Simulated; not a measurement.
# Ba3In2Br2O5, PBE: a self-consistent calculation at fixed positions

Program: an electronic-structure code (development build), plane waves with its own PAW datasets. The cell is strained, with displaced atoms. It was generated, and needn't be a real material.

## Input

Lengths are in Å, energies in eV and positions fractional. Keys for the starting density, mixing and convergence are left out.

```yaml
crystal:
  lattice:
    - [0.013733, 4.224812, 0.012419]
    - [4.237091, 0.013733, -0.003234]
    - [2.135239, 2.081537, -12.820509]
  atoms:
    - { symbol: Ba, position: [0.449774, 0.491817, 0.001013] }
    - { symbol: Ba, position: [0.353715, 0.371748, 0.291212] }
    - { symbol: Ba, position: [0.615576, 0.696607, 0.684177] }
    - { symbol: In, position: [0.053438, 0.106474, 0.846521] }
    - { symbol: In, position: [0.920295, 0.910301, 0.140185] }
    - { symbol: Br, position: [0.256772, 0.165878, 0.598099] }
    - { symbol: Br, position: [0.754428, 0.802025, 0.43539] }
    - { symbol: O, position: [0.522068, 0.062892, 0.838543] }
    - { symbol: O, position: [0.09287, 0.560231, 0.845085] }
    - { symbol: O, position: [0.452462, 0.912764, 0.17586] }
    - { symbol: O, position: [0.860015, 0.453036, 0.163777] }
    - { symbol: O, position: [0.009066, 0.047965, 0.981647] }
kpoints:
  mp_grid: { grid: [4, 4, 2], shift: [0.0, 0.0, 0.0] }
magnetization:
  spin_polarized: false
scf:
  occupations: { method: fermi_dirac }
  lower_state_search: "off"
hamiltonian:
  pseudopotentials: { kind: paw }
  xc: pbe
basis:
  ecutwfc: 420
```

## Result

- Free energy: -37456.0314 eV per cell, -3121.3359 eV per atom (its zero depends on the PAW datasets)
- Energy extrapolated to zero smearing: -37456.0276 eV per cell
- Valence electrons: 100
- k-points at the start of the run: 20
- Spin: not polarised

Electrons near each atom are the smooth valence density's integral over a sphere (radii in Å: Ba 1.40, In 1.40, Br 1.40, O 0.95). The spheres may overlap, only waves up to 11 Å⁻¹ are summed, and the values aren't ionic charges.

| Atom | Electrons |
|---|---|
| Ba 1 | 7.39 |
| Ba 2 | 7.44 |
| Ba 3 | 7.46 |
| In 4 | 12.59 |
| In 5 | 12.00 |
| Br 6 | 6.22 |
| Br 7 | 6.11 |
| O 8 | 5.67 |
| O 9 | 5.69 |
| O 10 | 5.71 |
| O 11 | 5.72 |
| O 12 | 5.89 |

Long-wave Fourier components of the smooth valence density, as its integral over the cell times exp(-iG·r), in electrons:

| h k l | d, Å | Re | Im |
|---|---|---|---|
| 0 0 1 | 12.825 | 24.8 | 1.63 |
| 0 0 2 | 6.412 | -9.38 | -1.42 |
| 0 0 3 | 4.275 | -19.3 | 4.03 |
| 0 1 1 | 4.181 | 12.0 | 0.36 |
| 0 1 0 | 4.179 | 12.4 | 0.09 |
| 1 0 0 | 4.173 | 7.14 | -0.98 |
| 1 0 1 | 4.165 | 18.8 | 0.13 |
| 0 1 2 | 3.799 | 11.0 | -0.49 |
| 1 0 -1 | 3.796 | 4.98 | -3.07 |
| 0 1 -1 | 3.794 | 1.13 | -6.52 |
| 1 0 2 | 3.779 | 11.9 | 4.26 |
| 1 0 -2 | 3.271 | -5.13 | -2.32 |
| 0 1 3 | 3.269 | -2.18 | -2.42 |
| 0 1 -2 | 3.264 | -8.09 | 0.15 |

This state isn't known to be the ground state.
